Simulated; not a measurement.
# Sc2In2Ag4, PBE: a self-consistent calculation at fixed positions

Program: an electronic-structure code (development build), plane waves with its own PAW datasets. The cell is a slab in vacuum. It was generated, and needn't be a real material.

## Input

Lengths are in Å, energies in eV and positions fractional. Keys for the starting density, mixing and convergence are left out.

```yaml
crystal:
  lattice:
    - [4.755173, 0.0, 0.0]
    - [-2.631403, 4.193003, 0.0]
    - [0.0, 0.0, 24.04567188]
  atoms:
    - { symbol: Sc, position: [0.527039, 0.45108, 0.35349397] }
    - { symbol: Sc, position: [0.806576, 0.109741, 0.52314653] }
    - { symbol: In, position: [0.170717, 0.783813, 0.43871582] }
    - { symbol: In, position: [0.449235, 0.454844, 0.60330558] }
    - { symbol: Ag, position: [0.486314, 0.458658, 0.48144105] }
    - { symbol: Ag, position: [0.770174, 0.106969, 0.64650603] }
    - { symbol: Ag, position: [0.85946, 0.122845, 0.39826872] }
    - { symbol: Ag, position: [0.121612, 0.777822, 0.56349432] }
kpoints:
  mp_grid: { grid: [5, 4, 1], shift: [0.5, 0.5, 0.0] }
magnetization:
  spin_polarized: false
scf:
  occupations: { method: methfessel_paxton, width: 0.1505 }
  lower_state_search: "off"
hamiltonian:
  pseudopotentials: { kind: paw }
  xc: pbe
efield:
  axis: 3
  dipole_correction: true
  amplitude: 0.149
basis:
  ecutwfc: 420
```

## Result

- Free energy: -45828.7503 eV per cell, -5728.5938 eV per atom (its zero depends on the PAW datasets)
- Energy extrapolated to zero smearing: -45828.7466 eV per cell
- Valence electrons: 124
- k-points at the start of the run: 10
- Spin: not polarised

Electrons near each atom are the smooth valence density's integral over a sphere (radii in Å: Sc 1.40, In 1.40, Ag 1.40). The spheres may overlap, only waves up to 11 Å⁻¹ are summed, and the values aren't ionic charges.

| Atom | Electrons |
|---|---|
| Sc 1 | 9.26 |
| Sc 2 | 9.44 |
| In 3 | 11.46 |
| In 4 | 11.44 |
| Ag 5 | 18.12 |
| Ag 6 | 17.93 |
| Ag 7 | 18.09 |
| Ag 8 | 18.08 |

Long-wave Fourier components of the smooth valence density, as its integral over the cell times exp(-iG·r), in electrons:

| h k l | d, Å | Re | Im |
|---|---|---|---|
| 0 0 1 | 24.046 | -102 | 4.75 |
| 0 0 2 | 12.023 | 50.9 | -5.25 |
| 0 0 3 | 8.015 | -0.87 | 0.97 |
| 0 0 4 | 6.011 | -23.5 | 4.31 |
| 0 0 5 | 4.809 | 19.5 | -5.78 |
| 1 -1 0 | 4.242 | 3.98 | 11.0 |
| 0 1 0 | 4.193 | 2.35 | -9.69 |
| 1 -1 1 | 4.178 | -6.83 | -13.3 |
| 1 -1 -1 | 4.178 | -0.80 | 2.35 |
| 0 1 1 | 4.131 | -1.06 | 10.2 |
| 0 1 -1 | 4.131 | 1.26 | -1.84 |
| 1 0 0 | 4.028 | -1.80 | 12.1 |
| 0 0 6 | 4.008 | -2.73 | 2.11 |
| 1 -1 2 | 4.000 | 3.23 | 2.20 |

This state isn't known to be the ground state.
